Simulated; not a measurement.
# Cs4Se12Y4Zn4S, r2SCAN: a self-consistent calculation at fixed positions

Program: an electronic-structure code (development build), plane waves with its own PAW datasets. The cell is a crystal's, with a point defect. It was generated, and needn't be a real material. It carries a charge of -1 e.

## Input

Lengths are in Å, energies in eV and positions fractional. Keys for the starting density, mixing and convergence are left out.

```yaml
crystal:
  lattice:
    - [8.216532, -0.048229, -0.088599]
    - [2.10018, -7.673258, -0.04028]
    - [4.225178, -0.049172, -10.818408]
  atoms:
    - { symbol: Cs, position: [0.483844, 0.498295, 0.746033] }
    - { symbol: Cs, position: [0.994984, 0.501188, 0.753301] }
    - { symbol: Cs, position: [0.022493, 0.512902, 0.243873] }
    - { symbol: Cs, position: [0.467805, 0.481754, 0.26273] }
    - { symbol: Se, position: [0.17914, 0.273015, 0.937011] }
    - { symbol: Se, position: [0.703104, 0.232081, 0.96031] }
    - { symbol: Se, position: [0.084382, 0.768438, 0.432626] }
    - { symbol: Se, position: [0.596257, 0.755785, 0.454324] }
    - { symbol: Se, position: [0.312057, 0.759276, 0.039518] }
    - { symbol: Se, position: [0.788223, 0.751483, 0.063238] }
    - { symbol: Se, position: [0.423044, 0.23892, 0.550149] }
    - { symbol: Se, position: [0.887688, 0.260741, 0.581935] }
    - { symbol: "Y", position: [0.014963, 0.014154, 0.011866] }
    - { symbol: "Y", position: [0.447269, 0.034773, 0.988716] }
    - { symbol: "Y", position: [0.240416, 0.022582, 0.479585] }
    - { symbol: "Y", position: [0.781062, 0.983007, 0.503694] }
    - { symbol: Se, position: [0.17518, 0.880031, 0.740101] }
    - { symbol: Se, position: [0.646074, 0.906042, 0.756834] }
    - { symbol: Se, position: [0.358979, 0.106355, 0.2475] }
    - { symbol: Se, position: [0.833242, 0.0992, 0.237297] }
    - { symbol: Zn, position: [0.334948, 0.078832, 0.769892] }
    - { symbol: Zn, position: [0.852897, 0.081731, 0.736369] }
    - { symbol: Zn, position: [0.116957, 0.932107, 0.260982] }
    - { symbol: Zn, position: [0.67174, 0.939356, 0.24452] }
    - { symbol: S, position: [0.702224, 0.386899, 0.478476] }
kpoints:
  mp_grid: { grid: [3, 3, 2], shift: [0.0, 0.5, 0.0] }
magnetization:
  spin_polarized: false
scf:
  occupations: { method: fermi_dirac }
  lower_state_search: "off"
hamiltonian:
  pseudopotentials: { kind: paw }
  xc: r2scan
total_charge: -1
basis:
  ecutwfc: 500
```

## Result

- Free energy: -118150.4788 eV per cell, -4726.0192 eV per atom (its zero depends on the PAW datasets)
- Energy extrapolated to zero smearing: -118150.3989 eV per cell
- Valence electrons: 327
- k-points at the start of the run: 10
- Spin: not polarised

Electrons near each atom are the smooth valence density's integral over a sphere (radii in Å: Cs 1.40, Se 1.40, Y 1.40, Zn 1.40, S 1.32). The spheres may overlap, only waves up to 11 Å⁻¹ are summed, and the values aren't ionic charges.

| Atom | Electrons |
|---|---|
| Cs 1 | 6.75 |
| Cs 2 | 6.72 |
| Cs 3 | 6.73 |
| Cs 4 | 6.73 |
| Se 5 | 15.30 |
| Se 6 | 15.12 |
| Se 7 | 15.38 |
| Se 8 | 15.07 |
| Se 9 | 15.16 |
| Se 10 | 15.08 |
| Se 11 | 15.13 |
| Se 12 | 15.45 |
| Y 13 | 8.97 |
| Y 14 | 8.94 |
| Y 15 | 8.87 |
| Y 16 | 8.96 |
| Se 17 | 15.11 |
| Se 18 | 15.26 |
| Se 19 | 15.26 |
| Se 20 | 15.57 |
| Zn 21 | 11.44 |
| Zn 22 | 11.55 |
| Zn 23 | 11.46 |
| Zn 24 | 11.75 |
| S 25 | 5.41 |

Long-wave Fourier components of the smooth valence density, as the integral over the cell of the density times exp(-iG·r), in electrons:

| h k l | d, Å | Re | Im |
|---|---|---|---|
| 0 0 1 | 10.772 | -3.26 | -0.24 |
| 0 1 0 | 7.661 | 94.3 | -8.10 |
| 1 0 1 | 7.474 | 4.75 | -11.5 |
| 1 0 0 | 7.380 | -0.33 | 4.88 |
| 0 1 1 | 6.256 | 26.3 | -4.54 |
| 0 1 -1 | 6.230 | -19.3 | 2.83 |
| 1 1 1 | 6.203 | 3.64 | -2.85 |
| 1 1 0 | 6.136 | 5.10 | 3.21 |
| 0 0 2 | 5.386 | 0.19 | -0.51 |
| 1 0 2 | 5.370 | 10.2 | 1.26 |
| 1 0 -1 | 5.266 | -3.31 | -5.91 |
| 1 1 2 | 4.842 | 3.34 | -19.0 |
| 1 -1 1 | 4.773 | -10.0 | 1.19 |
| 1 -1 0 | 4.754 | -2.89 | -3.46 |

This state isn't known to be the ground state.
